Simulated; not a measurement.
# Be8B2, r2SCAN: a self-consistent calculation at fixed positions

Program: an electronic-structure code (development build), plane waves with its own PAW datasets. The cell is a slab in vacuum. It was generated, and needn't be a real material.

## Input

Lengths are in Å, energies in eV and positions fractional. Keys for the starting density, mixing and convergence are left out.

```yaml
crystal:
  lattice:
    - [7.068188, 0.0, 0.0]
    - [0.014456, 3.392192, 0.0]
    - [0.0, 0.0, 18.76937555]
  atoms:
    - { symbol: Be, position: [0.006718, 0.000575, 0.45355977] }
    - { symbol: Be, position: [0.008981, 0.488527, 0.54713464] }
    - { symbol: Be, position: [0.479181, 0.992035, 0.54278666] }
    - { symbol: Be, position: [0.513732, 0.498988, 0.45590362] }
    - { symbol: B, position: [0.16876, 0.000674, 0.54404476] }
    - { symbol: B, position: [0.834681, 0.486424, 0.45432329] }
    - { symbol: Be, position: [0.301575, 0.992524, 0.45286536] }
    - { symbol: Be, position: [0.298943, 0.496789, 0.54310805] }
    - { symbol: Be, position: [0.697271, 0.526561, 0.54338449] }
    - { symbol: Be, position: [0.690023, 0.996449, 0.45532578] }
kpoints:
  mp_grid: { grid: [3, 5, 1], shift: [0.5, 0.0, 0.0] }
magnetization:
  spin_polarized: false
scf:
  occupations: { method: cold, width: 0.0242 }
  lower_state_search: "off"
hamiltonian:
  pseudopotentials: { kind: paw }
  xc: r2scan
efield:
  axis: 3
  dipole_correction: true
basis:
  ecutwfc: 500
```

## Result

- Free energy: -1052.9697 eV per cell, -105.2970 eV per atom (its zero depends on the PAW datasets)
- Energy extrapolated to zero smearing: -1052.9690 eV per cell
- Valence electrons: 22
- k-points at the start of the run: 8
- Spin: not polarised

Electrons near each atom are the smooth valence density's integral over a sphere (radii in Å: Be 1.31, B 1.15). The spheres may overlap, only waves up to 11 Å⁻¹ are summed, and the values aren't ionic charges.

| Atom | Electrons |
|---|---|
| Be 1 | 2.01 |
| Be 2 | 2.05 |
| Be 3 | 2.13 |
| Be 4 | 2.12 |
| B 5 | 2.92 |
| B 6 | 2.81 |
| Be 7 | 2.01 |
| Be 8 | 2.39 |
| Be 9 | 1.98 |
| Be 10 | 2.28 |

Long-wave Fourier components of the smooth valence density, as its integral over the cell times exp(-iG·r), in electrons:

| h k l | d, Å | Re | Im |
|---|---|---|---|
| 0 0 1 | 18.769 | -20.5 | -0.10 |
| 0 0 2 | 9.385 | 16.6 | 0.16 |
| 1 0 0 | 7.068 | 0.51 | -0.32 |
| 1 0 1 | 6.615 | 0.88 | 0.33 |
| 1 0 -1 | 6.615 | -1.85 | 0.27 |
| 0 0 3 | 6.256 | -11.5 | -0.16 |
| 1 0 2 | 5.646 | -2.07 | -0.29 |
| 1 0 -2 | 5.646 | 2.89 | -0.19 |
| 0 0 4 | 4.692 | 6.38 | 0.10 |
| 1 0 3 | 4.685 | 2.89 | 0.22 |
| 1 0 -3 | 4.685 | -3.42 | 0.10 |
| 1 0 4 | 3.909 | -3.24 | -0.15 |
| 1 0 -4 | 3.909 | 3.39 | -0.03 |
| 0 0 5 | 3.754 | -2.32 | -0.02 |

This state isn't known to be the ground state.
